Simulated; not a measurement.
# Rh6Ta2, r2SCAN: a self-consistent calculation at fixed positions

Program: an electronic-structure code (development build), plane waves with its own PAW datasets. The cell is strained, with displaced atoms. It was generated, and needn't be a real material.

## Input

Lengths are in Å, energies in eV and positions fractional. Keys for the starting density, mixing and convergence are left out.

```yaml
crystal:
  lattice:
    - [3.815651, 0.037608, -3.862637]
    - [0.067125, 3.862569, 0.029517]
    - [3.763908, 0.096641, 3.810894]
  atoms:
    - { symbol: Rh, position: [0.263846, 0.504373, 0.709662] }
    - { symbol: Rh, position: [0.728391, 0.540686, 0.210149] }
    - { symbol: Rh, position: [0.040894, 0.964718, 0.49378] }
    - { symbol: Rh, position: [0.514508, 0.956922, 0.986262] }
    - { symbol: Rh, position: [0.306624, 0.5482, 0.283748] }
    - { symbol: Rh, position: [0.790386, 0.565196, 0.809374] }
    - { symbol: Ta, position: [0.002371, 0.092, 0.005979] }
    - { symbol: Ta, position: [0.512046, 0.076274, 0.526025] }
kpoints:
  mp_grid: { grid: [4, 5, 4], shift: [0.0, 0.5, 0.0] }
magnetization:
  spin_polarized: false
scf:
  occupations: { method: fermi_dirac, width: 0.0429 }
  lower_state_search: "off"
hamiltonian:
  pseudopotentials: { kind: paw }
  xc: r2scan
basis:
  ecutwfc: 500
```

## Result

- Free energy: -58378.5642 eV per cell, -7297.3205 eV per atom (its zero depends on the PAW datasets)
- Energy extrapolated to zero smearing: -58378.5442 eV per cell
- Valence electrons: 128
- k-points at the start of the run: 42
- Spin: not polarised

Electrons near each atom are the smooth valence density's integral over a sphere (radii in Å: Rh 1.40, Ta 1.40). The spheres may overlap, only waves up to 11 Å⁻¹ are summed, and the values aren't ionic charges.

| Atom | Electrons |
|---|---|
| Rh 1 | 16.98 |
| Rh 2 | 17.17 |
| Rh 3 | 16.71 |
| Rh 4 | 17.01 |
| Rh 5 | 17.02 |
| Rh 6 | 17.16 |
| Ta 7 | 11.51 |
| Ta 8 | 11.62 |

Long-wave Fourier components of the smooth valence density, as its integral over the cell times exp(-iG·r), in electrons:

| h k l | d, Å | Re | Im |
|---|---|---|---|
| 1 0 0 | 5.429 | -5.05 | -1.41 |
| 0 0 1 | 5.353 | 2.26 | 1.29 |
| 0 1 0 | 3.860 | -9.70 | 10.1 |
| 1 0 -1 | 3.836 | -7.43 | 12.3 |
| 1 0 1 | 3.788 | -5.36 | 21.4 |
| 0 1 1 | 3.186 | -0.02 | 3.31 |
| 1 1 0 | 3.167 | -0.11 | -2.58 |
| 1 -1 0 | 3.125 | 6.15 | 0.70 |
| 0 1 -1 | 3.079 | -3.50 | -0.36 |
| 1 1 1 | 2.753 | -18.6 | -28.8 |
| 1 -1 -1 | 2.743 | -6.93 | 7.47 |
| 2 0 0 | 2.714 | -5.37 | 2.78 |
| 1 1 -1 | 2.700 | -9.24 | -5.34 |
| 0 0 2 | 2.677 | -2.68 | 1.48 |

This state isn't known to be the ground state.
